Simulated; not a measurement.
# Hg2Gd2Cs2Se6, a composed functional +U: a self-consistent calculation at fixed positions

Program: an electronic-structure code (development build), plane waves with its own PAW datasets. The cell matches entry 4313803 of the Crystallography Open Database, at 1.039 times its volume per atom.

## Input

Lengths are in Å, energies in eV and positions fractional. Keys for the starting density, mixing and convergence are left out.

```yaml
crystal:
  lattice:
    - [4.292475, 0.0, 0.0]
    - [2.146238, -7.966097, 0.0]
    - [0.0, 0.0, -11.152536]
  atoms:
    - { symbol: Hg, position: [0.45395, 0.0921, 0.75] }
    - { symbol: Hg, position: [0.54605, 0.9079, 0.25] }
    - { symbol: Gd, position: [0.0, 0.0, 0.0] }
    - { symbol: Gd, position: [0.0, 0.0, 0.5] }
    - { symbol: Cs, position: [0.74346, 0.51308, 0.75] }
    - { symbol: Cs, position: [0.25654, 0.48692, 0.25] }
    - { symbol: Se, position: [0.37717, 0.24566, 0.95604] }
    - { symbol: Se, position: [0.62283, 0.75434, 0.45604] }
    - { symbol: Se, position: [0.62283, 0.75434, 0.04396] }
    - { symbol: Se, position: [0.37717, 0.24566, 0.54396] }
    - { symbol: Se, position: [0.06076, 0.87848, 0.75] }
    - { symbol: Se, position: [0.93924, 0.12152, 0.25] }
kpoints:
  mp_grid: { grid: [4, 3, 2], shift: [0.5, 0.0, 0.5] }
magnetization:
  spin_polarized: false
scf:
  occupations: { method: fermi_dirac, width: 0.0946 }
hamiltonian:
  pseudopotentials: { kind: paw }
  xc: { exchange: r2scan, correlation: pbesol }
  hubbard:
    projectors: all-electron-ortho-atomic
    sites: [{ species: Hg, l: d, u_eff: 8.65 }]
basis:
  ecutwfc: 500
```

## Result

- Free energy: -90696.3770 eV per cell, -7558.0314 eV per atom (its zero depends on the PAW datasets)
- Energy extrapolated to zero smearing: -90696.2612 eV per cell
- Valence electrons: 190
- k-points at the start of the run: 6
- Spin: not polarised

Electrons near each atom are the smooth valence density's integral over a sphere (radii in Å: Hg 1.40, Gd 1.40, Cs 1.40, Se 1.40). The spheres may overlap, only waves up to 11 Å⁻¹ are summed, and the values aren't ionic charges.

| Atom | Electrons |
|---|---|
| Hg 1 | 18.65 |
| Hg 2 | 18.65 |
| Gd 3 | 15.68 |
| Gd 4 | 15.68 |
| Cs 5 | 6.71 |
| Cs 6 | 6.71 |
| Se 7 | 15.09 |
| Se 8 | 15.09 |
| Se 9 | 15.09 |
| Se 10 | 15.09 |
| Se 11 | 15.11 |
| Se 12 | 15.11 |

Eigenvalues of the Hubbard occupation matrices (for one spin):

- Hg 1 5d: 0.99 0.99 1.00 1.00 1.00
- Hg 2 5d: 0.99 0.99 1.00 1.00 1.00

Long-wave Fourier components of the smooth valence density, as its integral over the cell times exp(-iG·r), in electrons:

| h k l | d, Å | Re | Im |
|---|---|---|---|
| 0 1 0 | 7.966 | 72.1 | 0.00 |
| 0 1 1 | 6.482 | 14.1 | 0.00 |
| 0 1 -1 | 6.482 | -14.1 | 0.00 |
| 0 0 2 | 5.576 | 2.97 | 0.00 |
| 0 1 2 | 4.568 | -7.11 | 0.00 |
| 0 1 -2 | 4.568 | -7.11 | 0.00 |
| 1 0 0 | 4.145 | -17.0 | 0.00 |
| 1 1 0 | 4.145 | -17.0 | 0.00 |
| 0 2 0 | 3.983 | -3.25 | 0.00 |
| 1 0 1 | 3.885 | 18.5 | 0.00 |
| 1 0 -1 | 3.885 | -18.5 | 0.00 |
| 1 1 1 | 3.885 | -18.5 | 0.00 |
| 1 1 -1 | 3.885 | 18.5 | 0.00 |
| 0 2 1 | 3.751 | 3.97 | 0.00 |

This state isn't known to be the ground state.
